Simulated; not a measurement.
# Mn2I6Li2, a composed functional: a self-consistent calculation at fixed positions

Program: an electronic-structure code (development build), plane waves with its own PAW datasets. The cell is a known structure type with other elements put in, at an estimated volume. It was generated, and needn't be a real material.

## Input

Lengths are in Å, energies in eV and positions fractional. Keys for the starting density, mixing and convergence are left out.

```yaml
crystal:
  lattice:
    - [3.842501, 6.655405, 0.0]
    - [-3.842501, 6.655405, 0.0]
    - [0.0, 0.0, 6.576336]
  atoms:
    - { symbol: Mn, position: [0.0, 0.0, 0.0] }
    - { symbol: Mn, position: [0.0, 0.0, 0.5] }
    - { symbol: I, position: [0.153, 0.153, 0.25] }
    - { symbol: I, position: [0.847, 0.306, 0.75] }
    - { symbol: I, position: [0.694, 0.153, 0.25] }
    - { symbol: I, position: [0.847, 0.847, 0.75] }
    - { symbol: I, position: [0.153, 0.694, 0.25] }
    - { symbol: I, position: [0.306, 0.847, 0.75] }
    - { symbol: Li, position: [0.3333, 0.3334, 0.75] }
    - { symbol: Li, position: [0.6666, 0.6667, 0.25] }
kpoints:
  mp_grid: { grid: [3, 3, 3], shift: [0.0, 0.0, 0.0] }
magnetization:
  spin_polarized: false
scf:
  occupations: { method: fermi_dirac, width: 0.0213 }
  lower_state_search: "off"
hamiltonian:
  pseudopotentials: { kind: paw }
  xc: { exchange: { rpw86: 0.68, rpbe: 0.32 }, correlation: pbe }
basis:
  ecutwfc: 420
```

## Result

- Free energy: -53556.1412 eV per cell, -5355.6141 eV per atom (its zero depends on the PAW datasets)
- Energy extrapolated to zero smearing: -53556.1276 eV per cell
- Valence electrons: 138
- k-points at the start of the run: 8
- Spin: not polarised

Electrons near each atom are the smooth valence density's integral over a sphere (radii in Å: Mn 1.40, I 1.40, Li 1.40). The spheres may overlap, only waves up to 11 Å⁻¹ are summed, and the values aren't ionic charges.

| Atom | Electrons |
|---|---|
| Mn 1 | 14.64 |
| Mn 2 | 14.64 |
| I 3 | 15.16 |
| I 4 | 15.16 |
| I 5 | 15.16 |
| I 6 | 15.16 |
| I 7 | 15.16 |
| I 8 | 15.16 |
| Li 9 | 2.08 |
| Li 10 | 2.08 |

Long-wave Fourier components of the smooth valence density, as its integral over the cell times exp(-iG·r), in electrons:

| h k l | d, Å | Re | Im |
|---|---|---|---|
| 0 1 0 | 6.655 | 49.3 | 0.00 |
| 1 0 0 | 6.655 | 49.3 | 0.00 |
| 1 1 0 | 6.655 | 49.3 | 0.00 |
| 0 1 1 | 4.678 | -15.3 | 0.00 |
| 0 1 -1 | 4.678 | 15.3 | 0.00 |
| 1 0 1 | 4.678 | -15.3 | 0.00 |
| 1 0 -1 | 4.678 | 15.3 | 0.00 |
| 1 1 1 | 4.678 | 15.3 | 0.00 |
| 1 1 -1 | 4.678 | -15.3 | 0.00 |
| 1 -1 0 | 3.842 | 4.47 | 0.00 |
| 1 2 0 | 3.842 | 4.47 | 0.00 |
| 2 1 0 | 3.842 | 4.47 | 0.00 |
| 0 2 0 | 3.328 | -11.5 | 0.00 |
| 2 0 0 | 3.328 | -11.5 | 0.00 |

This state isn't known to be the ground state.
